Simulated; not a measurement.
# FeBa11O12, PBE +U: a self-consistent calculation at fixed positions

Program: an electronic-structure code (development build), plane waves with its own PAW datasets. The cell is a crystal's, with a point defect. It was generated, and needn't be a real material.

## Input

Lengths are in Å, energies in eV and positions fractional. Keys for the starting density, mixing and convergence are left out.

```yaml
crystal:
  lattice:
    - [0.0, 5.55146921, 5.55146921]
    - [5.55146921, 0.0, 5.55146921]
    - [8.32720382, 8.32720382, 0.0]
  atoms:
    - { symbol: Fe, position: [0.0, 0.0, 0.0], spin: 5.0 }
    - { symbol: Ba, position: [0.0, 0.0, 0.333333333] }
    - { symbol: Ba, position: [0.0, 0.0, 0.666666667] }
    - { symbol: Ba, position: [0.0, 0.5, 0.0] }
    - { symbol: Ba, position: [0.0, 0.5, 0.333333333] }
    - { symbol: Ba, position: [0.0, 0.5, 0.666666667] }
    - { symbol: Ba, position: [0.5, 0.0, 0.0] }
    - { symbol: Ba, position: [0.5, 0.0, 0.333333333] }
    - { symbol: Ba, position: [0.5, 0.0, 0.666666667] }
    - { symbol: Ba, position: [0.5, 0.5, 0.0] }
    - { symbol: Ba, position: [0.5, 0.5, 0.333333333] }
    - { symbol: Ba, position: [0.5, 0.5, 0.666666667] }
    - { symbol: O, position: [0.25, 0.25, 0.166666667] }
    - { symbol: O, position: [0.25, 0.25, 0.5] }
    - { symbol: O, position: [0.257427368, 0.257427368, 0.828381755] }
    - { symbol: O, position: [0.257427368, 0.742572632, 0.171618245] }
    - { symbol: O, position: [0.25, 0.75, 0.5] }
    - { symbol: O, position: [0.257427368, 0.742572632, 0.828381755] }
    - { symbol: O, position: [0.742572632, 0.257427368, 0.171618245] }
    - { symbol: O, position: [0.75, 0.25, 0.5] }
    - { symbol: O, position: [0.742572632, 0.257427368, 0.828381755] }
    - { symbol: O, position: [0.742572632, 0.742572632, 0.171618245] }
    - { symbol: O, position: [0.75, 0.75, 0.5] }
    - { symbol: O, position: [0.75, 0.75, 0.833333333] }
kpoints:
  mp_grid: { grid: [3, 3, 2], shift: [0.0, 0.0, 0.0] }
magnetization:
  spin_polarized: true
scf:
  occupations: { method: gaussian, width: 0.0142 }
hamiltonian:
  pseudopotentials: { kind: paw }
  xc: pbe
  hubbard:
    projectors: all-electron-ortho-atomic
    sites: [{ species: Fe, l: d, u_eff: 2.84 }]
basis:
  ecutwfc: 420
total_charge: 1
```

## Result

- Free energy: -76766.5064 eV per cell, -3198.6044 eV per atom (its zero depends on the PAW datasets)
- Energy extrapolated to zero smearing: -76766.5061 eV per cell
- Valence electrons: 197
- k-points at the start of the run: 10 (the crystal's symmetry wasn't imposed)
- Spin: collinear
- Total spin moment of the cell: about 4.7 μB

Electrons near each atom are the smooth valence density's integral over a sphere (radii in Å: Fe 1.40, Ba 1.40, O 0.95). The spheres may overlap, only waves up to 11 Å⁻¹ are summed, and the values aren't ionic charges. The spin moments are the program's own, from other spheres that don't overlap.

| Atom | Electrons | Spin moment, μB |
|---|---|---|
| Fe 1 | 14.44 | 3.73 |
| Ba 2 | 7.40 | 0.00 |
| Ba 3 | 7.40 | 0.00 |
| Ba 4 | 7.39 | 0.01 |
| Ba 5 | 7.39 | 0.01 |
| Ba 6 | 7.39 | 0.01 |
| Ba 7 | 7.39 | 0.00 |
| Ba 8 | 7.39 | 0.01 |
| Ba 9 | 7.39 | 0.01 |
| Ba 10 | 7.39 | 0.00 |
| Ba 11 | 7.42 | 0.00 |
| Ba 12 | 7.42 | 0.00 |
| O 13 | 5.55 | 0.08 |
| O 14 | 5.55 | 0.07 |
| O 15 | 5.52 | 0.07 |
| O 16 | 5.52 | 0.07 |
| O 17 | 5.56 | 0.05 |
| O 18 | 5.52 | 0.06 |
| O 19 | 5.52 | 0.06 |
| O 20 | 5.56 | 0.05 |
| O 21 | 5.52 | 0.07 |
| O 22 | 5.52 | 0.07 |
| O 23 | 5.55 | 0.07 |
| O 24 | 5.55 | 0.08 |

Eigenvalues of the Hubbard occupation matrices (spin up; spin down):

- Fe 1 3d: 1.00 1.00 1.00 1.00 1.00; 0.02 0.02 0.06 0.15 0.99

Long-wave Fourier components of the smooth valence density, as its integral over the cell times exp(-iG·r), in electrons:

| h k l | d, Å | Re | Im |
|---|---|---|---|
| 0 0 1 | 9.615 | 5.47 | 0.00 |
| 1 1 1 | 6.799 | 5.52 | 0.00 |
| 0 1 1 | 6.410 | 6.24 | 0.00 |
| 1 0 1 | 6.410 | 6.28 | 0.00 |
| 0 1 0 | 6.410 | 5.23 | 0.00 |
| 1 0 0 | 6.410 | 5.23 | 0.00 |
| 1 1 2 | 5.551 | 5.56 | 0.00 |
| 1 1 0 | 5.551 | 7.12 | 0.00 |
| 0 0 2 | 4.808 | 5.55 | 0.00 |
| 0 1 2 | 4.664 | 7.71 | 0.00 |
| 1 0 2 | 4.664 | 7.78 | 0.00 |
| 0 1 -1 | 4.664 | 6.44 | 0.00 |
| 1 0 -1 | 4.664 | 6.40 | 0.00 |
| 1 1 3 | 3.925 | 7.64 | 0.00 |

This state isn't known to be the ground state.
